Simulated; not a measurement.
# Sc2Br2O2, r2SCAN: a self-consistent calculation at fixed positions

Program: an electronic-structure code (development build), plane waves with its own PAW datasets. The cell is a known structure type with other elements put in, then strained and with its atoms displaced. It was generated, and needn't be a real material.

## Input

Lengths are in Å, energies in eV and positions fractional. Keys for the starting density, mixing and convergence are left out.

```yaml
crystal:
  lattice:
    - [3.424927, -0.005233, -0.032393]
    - [-0.005233, 3.591556, -0.003995]
    - [-0.071883, -0.008865, 8.380426]
  atoms:
    - { symbol: Sc, position: [0.787623, 0.743243, 0.388735] }
    - { symbol: Sc, position: [0.241498, 0.267477, 0.620588] }
    - { symbol: Br, position: [0.262866, 0.236743, 0.146629] }
    - { symbol: Br, position: [0.784681, 0.713153, 0.828031] }
    - { symbol: O, position: [0.73758, 0.220151, 0.501482] }
    - { symbol: O, position: [0.248023, 0.766141, 0.501675] }
kpoints:
  mp_grid: { grid: [5, 5, 2], shift: [0.5, 0.5, 0.5] }
magnetization:
  spin_polarized: false
scf:
  occupations: { method: gaussian, width: 0.0191 }
  lower_state_search: "off"
hamiltonian:
  pseudopotentials: { kind: paw }
  xc: r2scan
basis:
  ecutwfc: 500
```

## Result

- Free energy: -11015.8544 eV per cell, -1835.9757 eV per atom (its zero depends on the PAW datasets)
- Energy extrapolated to zero smearing: -11015.8544 eV per cell
- Valence electrons: 48
- k-points at the start of the run: 25
- Spin: not polarised

Electrons near each atom are the smooth valence density's integral over a sphere (radii in Å: Sc 1.40, Br 1.40, O 0.95). The spheres may overlap, only waves up to 11 Å⁻¹ are summed, and the values aren't ionic charges.

| Atom | Electrons |
|---|---|
| Sc 1 | 10.31 |
| Sc 2 | 10.10 |
| Br 3 | 6.09 |
| Br 4 | 6.14 |
| O 5 | 5.91 |
| O 6 | 5.93 |

Long-wave Fourier components of the smooth valence density, as the integral over the cell of the density times exp(-iG·r), in electrons:

| h k l | d, Å | Re | Im |
|---|---|---|---|
| 0 0 1 | 8.379 | -19.7 | 1.05 |
| 0 0 2 | 4.190 | 8.68 | -0.99 |
| 0 1 0 | 3.591 | -0.23 | 0.00 |
| 1 0 0 | 3.425 | 2.18 | -0.26 |
| 0 1 -1 | 3.304 | -4.02 | 0.42 |
| 0 1 1 | 3.298 | 2.39 | -2.11 |
| 1 0 -1 | 3.190 | -4.16 | -0.68 |
| 1 0 1 | 3.150 | 2.25 | -0.48 |
| 0 0 3 | 2.793 | -6.79 | -1.54 |
| 0 1 -2 | 2.730 | 17.0 | 0.35 |
| 0 1 2 | 2.724 | -14.1 | -0.18 |
| 1 0 -2 | 2.675 | 14.8 | -1.57 |
| 1 0 2 | 2.628 | -14.9 | 1.55 |
| 1 -1 0 | 2.482 | 5.79 | -1.70 |

This state isn't known to be the ground state.
